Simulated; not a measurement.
# O8Na4Er3Tm, PBE: a self-consistent calculation at fixed positions

Program: an electronic-structure code (development build), plane waves with its own PAW datasets. The cell is a crystal's, with a point defect. It was generated, and needn't be a real material.

## Input

Lengths are in Å, energies in eV and positions fractional. Keys for the starting density, mixing and convergence are left out.

```yaml
crystal:
  lattice:
    - [-0.293266, 6.729986, 3.471288]
    - [5.006116, -0.123005, 3.379617]
    - [5.260063, -0.128777, -3.558084]
  atoms:
    - { symbol: O, position: [0.112448, 0.177322, 0.03334] }
    - { symbol: O, position: [0.113658, 0.696432, 0.582066] }
    - { symbol: O, position: [0.872083, 0.836445, 0.938971] }
    - { symbol: O, position: [0.897459, 0.282482, 0.455602] }
    - { symbol: O, position: [0.643148, 0.925335, 0.284803] }
    - { symbol: O, position: [0.61681, 0.433905, 0.845149] }
    - { symbol: O, position: [0.371348, 0.078493, 0.721015] }
    - { symbol: O, position: [0.382858, 0.565737, 0.156639] }
    - { symbol: Na, position: [0.114715, 0.422876, 0.309367] }
    - { symbol: Na, position: [0.865553, 0.576425, 0.669725] }
    - { symbol: Na, position: [0.6223, 0.206306, 0.566766] }
    - { symbol: Na, position: [0.376701, 0.788463, 0.42702] }
    - { symbol: Er, position: [0.591329, 0.678605, 0.059662] }
    - { symbol: Er, position: [0.366672, 0.312684, 0.932591] }
    - { symbol: Tm, position: [0.13488, 0.919282, 0.82648] }
    - { symbol: Er, position: [0.882773, 0.057411, 0.166729] }
kpoints:
  mp_grid: { grid: [3, 4, 4], shift: [0.5, 0.5, 0.5] }
magnetization:
  spin_polarized: false
scf:
  occupations: { method: fermi_dirac }
  lower_state_search: "off"
hamiltonian:
  pseudopotentials: { kind: paw }
  xc: pbe
basis:
  ecutwfc: 420
```

## Result

- Free energy: -59672.3873 eV per cell, -3729.5242 eV per atom (its zero depends on the PAW datasets)
- Energy extrapolated to zero smearing: -59671.3387 eV per cell
- Valence electrons: 173
- k-points at the start of the run: 24
- Spin: not polarised

Electrons near each atom are the smooth valence density's integral over a sphere (radii in Å: O 0.95, Na 1.40, Er 1.40, Tm 1.40). The spheres may overlap, only waves up to 11 Å⁻¹ are summed, and the values aren't ionic charges.

| Atom | Electrons |
|---|---|
| O 1 | 5.60 |
| O 2 | 5.58 |
| O 3 | 5.57 |
| O 4 | 5.54 |
| O 5 | 5.58 |
| O 6 | 5.61 |
| O 7 | 5.61 |
| O 8 | 5.72 |
| Na 9 | 8.35 |
| Na 10 | 8.40 |
| Na 11 | 8.35 |
| Na 12 | 8.31 |
| Er 13 | 20.16 |
| Er 14 | 20.00 |
| Tm 15 | 20.91 |
| Er 16 | 19.97 |

Long-wave Fourier components of the smooth valence density, as its integral over the cell times exp(-iG·r), in electrons:

| h k l | d, Å | Re | Im |
|---|---|---|---|
| 1 0 0 | 6.721 | -0.21 | -5.08 |
| 1 0 -1 | 5.451 | -32.4 | -5.41 |
| 0 0 1 | 5.341 | 36.3 | 3.72 |
| 0 1 0 | 5.222 | 11.5 | 2.04 |
| 1 1 0 | 5.122 | 19.9 | -1.46 |
| 0 1 1 | 5.122 | 5.78 | 1.45 |
| 1 -1 -1 | 4.174 | -4.21 | 4.52 |
| 1 1 1 | 3.980 | 4.20 | -1.60 |
| 2 0 -1 | 3.615 | -6.12 | 7.21 |
| 1 -1 0 | 3.547 | 26.2 | 2.18 |
| 1 0 1 | 3.519 | 8.48 | -3.72 |
| 1 1 -1 | 3.466 | 10.5 | -0.69 |
| 2 1 0 | 3.454 | 17.2 | 3.97 |
| 2 0 0 | 3.361 | 6.96 | 0.20 |

This state isn't known to be the ground state.
